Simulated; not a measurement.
# EuAu4Sb2, PBE +U: a self-consistent calculation at fixed positions

Program: an electronic-structure code (development build), plane waves with its own PAW datasets. The cell is a known structure type with other elements put in, at an estimated volume. It was generated, and needn't be a real material.

## Input

Lengths are in Å, energies in eV and positions fractional. Keys for the starting density, mixing and convergence are left out.

```yaml
crystal:
  lattice:
    - [2.32593529, 4.0286321, 0.0]
    - [-2.32593529, 4.0286321, 0.0]
    - [0.0, -2.68575473, 8.10418643]
  atoms:
    - { symbol: Eu, position: [0.0, 0.0, 0.0] }
    - { symbol: Au, position: [0.14196, 0.14196, 0.42588] }
    - { symbol: Au, position: [0.85804, 0.85804, 0.57412] }
    - { symbol: Au, position: [0.43411, 0.43411, 0.30233] }
    - { symbol: Au, position: [0.56589, 0.56589, 0.69767] }
    - { symbol: Sb, position: [0.25634, 0.25634, 0.76902] }
    - { symbol: Sb, position: [0.74366, 0.74366, 0.23098] }
kpoints:
  mp_grid: { grid: [5, 5, 3], shift: [0.5, 0.5, 0.5] }
magnetization:
  spin_polarized: true
scf:
  occupations: { method: fermi_dirac }
hamiltonian:
  pseudopotentials: { kind: paw }
  xc: pbe
  hubbard:
    projectors: all-electron-ortho-atomic
    sites: [{ species: Eu, l: f, u_eff: 2.91 }]
basis:
  ecutwfc: 420
```

## Result

- Free energy: -74334.6091 eV per cell, -10619.2299 eV per atom (its zero depends on the PAW datasets)
- Energy extrapolated to zero smearing: -74334.5776 eV per cell
- Valence electrons: 123
- k-points at the start of the run: 24
- Spin: collinear
- Total spin moment of the cell: about 7.0 μB

Electrons near each atom are the smooth valence density's integral over a sphere (radii in Å: Eu 1.40, Au 1.40, Sb 1.40). The spheres may overlap, only waves up to 11 Å⁻¹ are summed, and the values aren't ionic charges. The spin moments are the program's own, from other spheres that don't overlap.

| Atom | Electrons | Spin moment, μB |
|---|---|---|
| Eu 1 | 14.86 | 6.89 |
| Au 2 | 17.87 | 0.00 |
| Au 3 | 17.87 | 0.00 |
| Au 4 | 17.91 | 0.00 |
| Au 5 | 17.91 | 0.00 |
| Sb 6 | 13.22 | -0.01 |
| Sb 7 | 13.22 | -0.01 |

Eigenvalues of the Hubbard occupation matrices (spin up; spin down):

- Eu 1 4f: 0.98 0.98 0.98 0.99 0.99 0.99 0.99; 0.00 0.00 0.00 0.00 0.00 0.00 0.00

Long-wave Fourier components of the smooth valence density, as its integral over the cell times exp(-iG·r), in electrons:

| h k l | d, Å | Re | Im |
|---|---|---|---|
| 0 0 1 | 8.104 | -24.3 | 0.00 |
| 0 0 2 | 4.052 | -14.7 | 0.00 |
| 0 1 0 | 3.974 | 2.84 | 0.00 |
| 1 0 0 | 3.974 | 2.84 | 0.00 |
| 1 1 -1 | 3.974 | 2.85 | 0.00 |
| 0 1 -1 | 3.824 | 3.61 | 0.00 |
| 1 0 -1 | 3.824 | 3.61 | 0.00 |
| 1 1 0 | 3.824 | 3.62 | 0.00 |
| 0 1 1 | 3.358 | 4.15 | 0.00 |
| 1 0 1 | 3.358 | 4.15 | 0.00 |
| 1 1 -2 | 3.358 | 4.14 | 0.00 |
| 0 1 -2 | 3.102 | 11.9 | 0.00 |
| 1 0 -2 | 3.102 | 11.9 | 0.00 |
| 1 1 1 | 3.102 | 11.9 | 0.00 |

This state isn't known to be the ground state.
